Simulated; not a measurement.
# Cs2Sb2O4, PBE: a self-consistent calculation at fixed positions

Program: an electronic-structure code (development build), plane waves with its own PAW datasets. The cell matches entry 2007633 of the Crystallography Open Database, at 1.001 times its volume per atom.

## Input

Lengths are in Å, energies in eV and positions fractional. Keys for the starting density, mixing and convergence are left out.

```yaml
crystal:
  lattice:
    - [4.052439, 4.887755, 0.0]
    - [4.052439, -4.887755, 0.0]
    - [2.947668, 0.0, -4.735626]
  atoms:
    - { symbol: Cs, position: [0.64782, 0.35218, 0.75] }
    - { symbol: Cs, position: [0.35218, 0.64782, 0.25] }
    - { symbol: Sb, position: [0.08025, 0.91975, 0.75] }
    - { symbol: Sb, position: [0.91975, 0.08025, 0.25] }
    - { symbol: O, position: [0.7868, 0.8742, 0.7015] }
    - { symbol: O, position: [0.1258, 0.2132, 0.7985] }
    - { symbol: O, position: [0.2132, 0.1258, 0.2985] }
    - { symbol: O, position: [0.8742, 0.7868, 0.2015] }
kpoints:
  mp_grid: { grid: [3, 3, 4], shift: [0.0, 0.0, 0.0] }
magnetization:
  spin_polarized: false
scf:
  occupations: { method: fermi_dirac }
  lower_state_search: "off"
hamiltonian:
  pseudopotentials: { kind: paw }
  xc: pbe
basis:
  ecutwfc: 420
```

## Result

- Free energy: -26582.0752 eV per cell, -3322.7594 eV per atom (its zero depends on the PAW datasets)
- Energy extrapolated to zero smearing: -26582.0752 eV per cell
- Valence electrons: 72
- k-points at the start of the run: 14
- Spin: not polarised

Electrons near each atom are the smooth valence density's integral over a sphere (radii in Å: Cs 1.40, Sb 1.40, O 0.95). The spheres may overlap, only waves up to 11 Å⁻¹ are summed, and the values aren't ionic charges.

| Atom | Electrons |
|---|---|
| Cs 1 | 6.70 |
| Cs 2 | 6.70 |
| Sb 3 | 13.49 |
| Sb 4 | 13.49 |
| O 5 | 5.71 |
| O 6 | 5.71 |
| O 7 | 5.71 |
| O 8 | 5.71 |

Long-wave Fourier components of the smooth valence density, as the integral over the cell of the density times exp(-iG·r), in electrons:

| h k l | d, Å | Re | Im |
|---|---|---|---|
| 0 1 0 | 5.627 | 24.7 | 0.00 |
| 1 0 0 | 5.627 | 24.7 | 0.00 |
| 1 -1 0 | 4.888 | 27.9 | 0.00 |
| 0 1 1 | 4.781 | -1.16 | 0.00 |
| 1 0 1 | 4.781 | 1.16 | 0.00 |
| 1 1 0 | 3.440 | 16.7 | 0.00 |
| 1 -1 1 | 3.401 | 13.9 | 0.00 |
| 1 -1 -1 | 3.401 | -13.9 | 0.00 |
| 0 2 1 | 3.071 | -28.7 | 0.00 |
| 2 0 1 | 3.071 | 28.7 | 0.00 |
| 0 1 -1 | 3.034 | 0.32 | 0.00 |
| 1 0 -1 | 3.034 | -0.32 | 0.00 |
| 1 -2 0 | 2.945 | 11.9 | 0.00 |
| 2 -1 0 | 2.945 | 11.9 | 0.00 |

This state isn't known to be the ground state.
